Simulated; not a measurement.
# Rb2VCl4, PBE with spin-orbit coupling: a self-consistent calculation at fixed positions

Program: an electronic-structure code (development build), plane waves with its own PAW datasets. The cell is a known structure type with other elements put in, at an estimated volume. It was generated, and needn't be a real material.

## Input

Lengths are in Å, energies in eV and positions fractional. Keys for the starting density, mixing and convergence are left out.

```yaml
crystal:
  lattice:
    - [0.0, 5.192813, 0.0]
    - [5.192813, 0.0, 0.0]
    - [2.596407, 2.596407, -7.962415]
  atoms:
    - { symbol: Rb, position: [0.362, 0.362, 0.276] }
    - { symbol: Rb, position: [0.638, 0.638, 0.724] }
    - { symbol: V, position: [0.0, 0.0, 0.0], spin: 2, spin_axis: [0.29611, 0.29611, -0.90809] }
    - { symbol: Cl, position: [0.6544, 0.1544, 0.6912] }
    - { symbol: Cl, position: [0.1544, 0.6544, 0.6912] }
    - { symbol: Cl, position: [0.3456, 0.8456, 0.3088] }
    - { symbol: Cl, position: [0.8456, 0.3456, 0.3088] }
kpoints:
  mp_grid: { grid: [4, 4, 3], shift: [0.0, 0.0, 0.5] }
magnetization:
  noncollinear: true
  spin_orbit: true
scf:
  occupations: { method: fermi_dirac }
hamiltonian:
  pseudopotentials: { kind: paw_fr }
  xc: pbe
basis:
  ecutwfc: 420
```

## Result

- Free energy: -13766.8207 eV per cell, -1966.6887 eV per atom (its zero depends on the PAW datasets)
- Energy extrapolated to zero smearing: -13766.7166 eV per cell
- Valence electrons: 59
- k-points at the start of the run: 17
- Spin: spinor wavefunctions
- Total spin moment of the cell: about (2.2, 2.2, -1.1) μB

Electrons near each atom are the smooth valence density's integral over a sphere (radii in Å: Rb 1.40, V 1.40, Cl 1.28). The spheres may overlap, only waves up to 11 Å⁻¹ are summed, and the values aren't ionic charges. The spin moments are the program's own, under a smooth weight round each atom that overlaps its neighbours', so an atom can show some of a neighbour's spin and they needn't add up to the total.

| Atom | Electrons | Spin moment (x, y, z), μB |
|---|---|---|
| Rb 1 | 7.72 | 0.00, 0.00, 0.00 |
| Rb 2 | 7.72 | 0.00, 0.00, 0.00 |
| V 3 | 11.34 | 1.83, 1.83, -0.97 |
| Cl 4 | 6.23 | -0.03, -0.03, 0.02 |
| Cl 5 | 6.23 | -0.03, -0.03, 0.02 |
| Cl 6 | 6.23 | -0.03, -0.03, 0.02 |
| Cl 7 | 6.23 | -0.03, -0.03, 0.02 |

Long-wave Fourier components of the smooth valence density, as its integral over the cell times exp(-iG·r), in electrons:

| h k l | d, Å | Re | Im |
|---|---|---|---|
| 0 0 1 | 7.962 | -0.18 | 0.00 |
| 0 1 1 | 4.937 | 2.11 | 0.00 |
| 1 0 1 | 4.937 | 2.11 | 0.00 |
| 0 1 0 | 4.937 | 2.11 | 0.00 |
| 1 0 0 | 4.937 | 2.11 | 0.00 |
| 0 0 2 | 3.981 | -15.7 | 0.00 |
| 0 1 2 | 3.712 | 18.5 | 0.00 |
| 1 0 2 | 3.712 | 18.5 | 0.00 |
| 0 1 -1 | 3.712 | 18.5 | 0.00 |
| 1 0 -1 | 3.712 | 18.5 | 0.00 |
| 1 -1 0 | 3.672 | 1.68 | 0.00 |
| 1 1 1 | 3.672 | 1.70 | 0.00 |
| 1 1 2 | 3.334 | 13.1 | 0.00 |
| 1 -1 1 | 3.334 | 13.1 | 0.00 |

This state isn't known to be the ground state.
